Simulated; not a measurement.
# CaSnB2O6, PBE: a self-consistent calculation at fixed positions

Program: an electronic-structure code (development build), plane waves with its own PAW datasets. The cell matches entry 9009324 of the Crystallography Open Database, at 1.037 times its volume per atom.

## Input

Lengths are in Å, energies in eV and positions fractional. Keys for the starting density, mixing and convergence are left out.

```yaml
crystal:
  lattice:
    - [2.458456, 4.258169, 0.0]
    - [-2.458456, 4.258169, 0.0]
    - [-2.458456, 1.419386, 5.425]
  atoms:
    - { symbol: Ca, position: [0.0, 0.0, 0.0] }
    - { symbol: Sn, position: [0.5, 0.0, 0.5] }
    - { symbol: B, position: [0.2395, 0.521, 0.7185] }
    - { symbol: B, position: [0.7605, 0.479, 0.2815] }
    - { symbol: O, position: [0.508, 0.219, 0.7251] }
    - { symbol: O, position: [0.273, 0.7829, 0.7251] }
    - { symbol: O, position: [0.9441, 0.5479, 0.7251] }
    - { symbol: O, position: [0.492, 0.781, 0.2749] }
    - { symbol: O, position: [0.727, 0.2171, 0.2749] }
    - { symbol: O, position: [0.0559, 0.4521, 0.2749] }
kpoints:
  mp_grid: { grid: [5, 5, 4], shift: [0.0, 0.0, 0.5] }
magnetization:
  spin_polarized: false
scf:
  occupations: { method: fermi_dirac, width: 0.0207 }
  lower_state_search: "off"
hamiltonian:
  pseudopotentials: { kind: paw }
  xc: pbe
basis:
  ecutwfc: 420
```

## Result

- Free energy: -11566.7243 eV per cell, -1156.6724 eV per atom (its zero depends on the PAW datasets)
- Energy extrapolated to zero smearing: -11566.7243 eV per cell
- Valence electrons: 66
- k-points at the start of the run: 50
- Spin: not polarised

Electrons near each atom are the smooth valence density's integral over a sphere (radii in Å: Ca 1.40, Sn 1.40, B 1.15, O 0.95). The spheres may overlap, only waves up to 11 Å⁻¹ are summed, and the values aren't ionic charges.

| Atom | Electrons |
|---|---|
| Ca 1 | 8.47 |
| Sn 2 | 12.62 |
| B 3 | 5.11 |
| B 4 | 5.11 |
| O 5 | 5.88 |
| O 6 | 5.88 |
| O 7 | 5.88 |
| O 8 | 5.88 |
| O 9 | 5.88 |
| O 10 | 5.88 |

Long-wave Fourier components of the smooth valence density, as its integral over the cell times exp(-iG·r), in electrons:

| h k l | d, Å | Re | Im |
|---|---|---|---|
| 0 0 1 | 5.425 | -9.40 | 0.00 |
| 1 0 0 | 4.120 | -4.83 | 0.00 |
| 1 1 0 | 4.120 | -4.83 | 0.00 |
| 0 1 1 | 4.120 | -4.83 | 0.00 |
| 1 0 -1 | 3.773 | 7.32 | 0.00 |
| 1 1 1 | 3.773 | 7.32 | 0.00 |
| 0 1 0 | 3.773 | 7.32 | 0.00 |
| 1 1 -1 | 2.942 | 21.1 | 0.00 |
| 0 1 2 | 2.942 | 21.1 | 0.00 |
| 1 0 1 | 2.942 | 21.1 | 0.00 |
| 0 0 2 | 2.712 | -13.5 | 0.00 |
| 0 1 -1 | 2.586 | 1.51 | 0.00 |
| 1 0 -2 | 2.586 | 1.51 | 0.00 |
| 1 1 2 | 2.586 | 1.51 | 0.00 |

This state isn't known to be the ground state.
